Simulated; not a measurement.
# S6Tl6B2, a composed functional: a self-consistent calculation at fixed positions

Program: an electronic-structure code (development build), plane waves with its own PAW datasets. The cell is a known structure type with other elements put in, at an estimated volume, with no exact symmetry. It was generated, and needn't be a real material. It carries a charge of -2 e.

## Input

Lengths are in Å, energies in eV and positions fractional. Keys for the starting density, mixing and convergence are left out.

```yaml
crystal:
  lattice:
    - [5.57283549, -0.10609044, 0.03948864]
    - [-0.18901095, 9.75119598, 0.14108511]
    - [-0.92045111, 0.11477385, 6.6861943]
  atoms:
    - { symbol: S, position: [0.672323, 0.236777, 0.467765] }
    - { symbol: S, position: [0.327994, 0.7506, 0.564944] }
    - { symbol: Tl, position: [0.730515, 0.565113, 0.329393] }
    - { symbol: Tl, position: [0.233593, 0.087451, 0.661251] }
    - { symbol: Tl, position: [0.249072, 0.446038, 0.671347] }
    - { symbol: Tl, position: [0.712769, 0.96364, 0.31258] }
    - { symbol: B, position: [0.40732, 0.233609, 0.24735] }
    - { symbol: B, position: [0.618465, 0.741503, 0.758012] }
    - { symbol: S, position: [0.273304, 0.065058, 0.178301] }
    - { symbol: S, position: [0.754538, 0.57773, 0.877265] }
    - { symbol: S, position: [0.75854, 0.90974, 0.820333] }
    - { symbol: S, position: [0.253169, 0.415569, 0.146388] }
    - { symbol: Tl, position: [0.862364, 0.249665, 0.98065] }
    - { symbol: Tl, position: [0.185977, 0.756512, 0.016968] }
kpoints:
  mp_grid: { grid: [3, 2, 3], shift: [0.5, 0.5, 0.0] }
magnetization:
  spin_polarized: false
scf:
  occupations: { method: methfessel_paxton, width: 0.2823 }
  lower_state_search: "off"
hamiltonian:
  pseudopotentials: { kind: paw }
  xc: { exchange: { b88: 0.37, rpbe: 0.63 }, correlation: lda }
total_charge: -2
basis:
  ecutwfc: 420
```

## Result

- Free energy: -75238.4342 eV per cell, -5374.1739 eV per atom (its zero depends on the PAW datasets)
- Energy extrapolated to zero smearing: -75238.4301 eV per cell
- Valence electrons: 122
- k-points at the start of the run: 9
- Spin: not polarised

Electrons near each atom are the smooth valence density's integral over a sphere (radii in Å: S 1.32, Tl 1.40, B 1.15). The spheres may overlap, only waves up to 11 Å⁻¹ are summed, and the values aren't ionic charges.

| Atom | Electrons |
|---|---|
| S 1 | 5.43 |
| S 2 | 5.42 |
| Tl 3 | 11.23 |
| Tl 4 | 11.24 |
| Tl 5 | 11.25 |
| Tl 6 | 11.29 |
| B 7 | 2.94 |
| B 8 | 3.08 |
| S 9 | 5.58 |
| S 10 | 5.48 |
| S 11 | 5.53 |
| S 12 | 5.38 |
| Tl 13 | 11.29 |
| Tl 14 | 11.26 |

Long-wave Fourier components of the smooth valence density, as the integral over the cell of the density times exp(-iG·r), in electrons:

| h k l | d, Å | Re | Im |
|---|---|---|---|
| 0 1 0 | 9.743 | 0.83 | -2.20 |
| 0 0 1 | 6.690 | 2.97 | -0.08 |
| 0 1 1 | 5.592 | -0.25 | -0.14 |
| 1 0 0 | 5.524 | -0.23 | -1.60 |
| 0 1 -1 | 5.441 | -2.17 | 4.88 |
| 1 -1 0 | 4.877 | 0.28 | 4.20 |
| 0 2 0 | 4.871 | 4.56 | -4.99 |
| 1 1 0 | 4.736 | -1.92 | -2.65 |
| 1 0 -1 | 4.557 | -2.94 | -4.82 |
| 1 -1 -1 | 4.206 | -4.16 | -2.85 |
| 1 1 -1 | 4.053 | 7.04 | -2.91 |
| 1 0 1 | 4.014 | 29.5 | 4.93 |
| 0 2 1 | 3.994 | -18.5 | -0.61 |
| 0 2 -1 | 3.884 | -15.7 | 9.17 |

This state isn't known to be the ground state.
